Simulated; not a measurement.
# Ca4Zn2P4, PBE: a self-consistent calculation at fixed positions

Program: an electronic-structure code (development build), plane waves with its own PAW datasets. The cell is a known structure type with other elements put in, then strained and with its atoms displaced. It was generated, and needn't be a real material.

## Input

Lengths are in Å, energies in eV and positions fractional. Keys for the starting density, mixing and convergence are left out.

```yaml
crystal:
  lattice:
    - [4.121494, 0.002632, 0.001535]
    - [2.055704, -7.955475, 0.008364]
    - [-0.002577, 0.006658, -6.960536]
  atoms:
    - { symbol: Ca, position: [0.303038, 0.399152, 0.437057] }
    - { symbol: Ca, position: [0.682033, 0.596216, 0.925626] }
    - { symbol: Ca, position: [0.469133, 0.079142, 0.77871] }
    - { symbol: Ca, position: [0.524397, 0.924351, 0.271617] }
    - { symbol: Zn, position: [0.091105, 0.808976, 0.609631] }
    - { symbol: Zn, position: [0.89896, 0.209686, 0.097369] }
    - { symbol: P, position: [0.071633, 0.87407, 0.986945] }
    - { symbol: P, position: [0.940181, 0.129292, 0.480897] }
    - { symbol: P, position: [0.325317, 0.350139, 0.004068] }
    - { symbol: P, position: [0.663712, 0.638491, 0.509757] }
kpoints:
  mp_grid: { grid: [5, 3, 3], shift: [0.0, 0.0, 0.0] }
magnetization:
  spin_polarized: false
scf:
  occupations: { method: fermi_dirac }
  lower_state_search: "off"
hamiltonian:
  pseudopotentials: { kind: paw }
  xc: pbe
basis:
  ecutwfc: 420
```

## Result

- Free energy: -16937.8151 eV per cell, -1693.7815 eV per atom (its zero depends on the PAW datasets)
- Energy extrapolated to zero smearing: -16937.8148 eV per cell
- Valence electrons: 84
- k-points at the start of the run: 23
- Spin: not polarised

Electrons near each atom are the smooth valence density's integral over a sphere (radii in Å: Ca 1.40, Zn 1.40, P 1.39). The spheres may overlap, only waves up to 11 Å⁻¹ are summed, and the values aren't ionic charges.

| Atom | Electrons |
|---|---|
| Ca 1 | 8.43 |
| Ca 2 | 8.43 |
| Ca 3 | 8.56 |
| Ca 4 | 8.51 |
| Zn 5 | 11.16 |
| Zn 6 | 11.23 |
| P 7 | 4.46 |
| P 8 | 4.46 |
| P 9 | 4.57 |
| P 10 | 4.51 |

Long-wave Fourier components of the smooth valence density, as its integral over the cell times exp(-iG·r), in electrons:

| h k l | d, Å | Re | Im |
|---|---|---|---|
| 0 1 0 | 7.957 | 8.90 | -1.04 |
| 0 0 1 | 6.960 | 0.63 | 1.18 |
| 0 1 -1 | 5.244 | 9.18 | -9.30 |
| 0 1 1 | 5.234 | -9.42 | -9.06 |
| 1 0 0 | 3.991 | -0.35 | -0.34 |
| 1 1 0 | 3.989 | 2.06 | -1.16 |
| 0 2 0 | 3.978 | -4.86 | 1.66 |
| 0 0 2 | 3.480 | 10.7 | -3.39 |
| 1 0 -1 | 3.463 | -3.95 | 11.9 |
| 1 1 -1 | 3.462 | 5.64 | -13.5 |
| 1 0 1 | 3.462 | 2.91 | 12.3 |
| 1 1 1 | 3.459 | -5.00 | -12.1 |
| 0 2 -1 | 3.457 | -9.67 | -11.4 |
| 0 2 1 | 3.451 | 7.30 | -10.8 |

This state isn't known to be the ground state.
